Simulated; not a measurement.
# WBa2ReO6, RPBE: a self-consistent calculation at fixed positions

Program: an electronic-structure code (development build), plane waves with its own PAW datasets. The cell is a known structure type with other elements put in, at an estimated volume. It was generated, and needn't be a real material.

## Input

Lengths are in Å, energies in eV and positions fractional. Keys for the starting density, mixing and convergence are left out.

```yaml
crystal:
  lattice:
    - [0.0, 4.066798, 4.066798]
    - [4.066798, 0.0, 4.066798]
    - [4.066798, 4.066798, 0.0]
  atoms:
    - { symbol: W, position: [0.0, 0.0, 0.0] }
    - { symbol: Ba, position: [0.25, 0.25, 0.25] }
    - { symbol: Ba, position: [0.75, 0.75, 0.75] }
    - { symbol: Re, position: [0.5, 0.5, 0.5] }
    - { symbol: O, position: [0.776, 0.224, 0.224] }
    - { symbol: O, position: [0.224, 0.776, 0.224] }
    - { symbol: O, position: [0.224, 0.776, 0.776] }
    - { symbol: O, position: [0.776, 0.224, 0.776] }
    - { symbol: O, position: [0.224, 0.224, 0.776] }
    - { symbol: O, position: [0.776, 0.776, 0.224] }
kpoints:
  mp_grid: { grid: [4, 4, 4], shift: [0.0, 0.0, 0.0] }
magnetization:
  spin_polarized: false
scf:
  occupations: { method: methfessel_paxton, width: 0.0915 }
  lower_state_search: "off"
hamiltonian:
  pseudopotentials: { kind: paw }
  xc: rpbe
basis:
  ecutwfc: 420
```

## Result

- Free energy: -36615.7305 eV per cell, -3661.5730 eV per atom (its zero depends on the PAW datasets)
- Energy extrapolated to zero smearing: -36615.7260 eV per cell
- Valence electrons: 85
- k-points at the start of the run: 8
- Spin: not polarised

Electrons near each atom are the smooth valence density's integral over a sphere (radii in Å: W 1.40, Ba 1.40, Re 1.40, O 0.95). The spheres may overlap, only waves up to 11 Å⁻¹ are summed, and the values aren't ionic charges.

| Atom | Electrons |
|---|---|
| W 1 | 14.80 |
| Ba 2 | 7.42 |
| Ba 3 | 7.42 |
| Re 4 | 13.41 |
| O 5 | 5.82 |
| O 6 | 5.82 |
| O 7 | 5.82 |
| O 8 | 5.82 |
| O 9 | 5.82 |
| O 10 | 5.82 |

Long-wave Fourier components of the smooth valence density, as its integral over the cell times exp(-iG·r), in electrons:

| h k l | d, Å | Re | Im |
|---|---|---|---|
| 0 0 1 | 4.696 | 4.09 | 0.00 |
| 0 1 0 | 4.696 | 4.09 | 0.00 |
| 1 0 0 | 4.696 | 4.09 | 0.00 |
| 1 1 1 | 4.696 | 4.09 | 0.00 |
| 0 1 1 | 4.067 | 20.2 | 0.00 |
| 1 0 1 | 4.067 | 20.2 | 0.00 |
| 1 1 0 | 4.067 | 20.2 | 0.00 |
| 0 1 -1 | 2.876 | 13.2 | 0.00 |
| 1 0 -1 | 2.876 | 13.2 | 0.00 |
| 1 1 2 | 2.876 | 13.2 | 0.00 |
| 1 2 1 | 2.876 | 13.2 | 0.00 |
| 1 -1 0 | 2.876 | 13.2 | 0.00 |
| 2 1 1 | 2.876 | 13.2 | 0.00 |
| 0 1 2 | 2.452 | -1.99 | 0.00 |

This state isn't known to be the ground state.
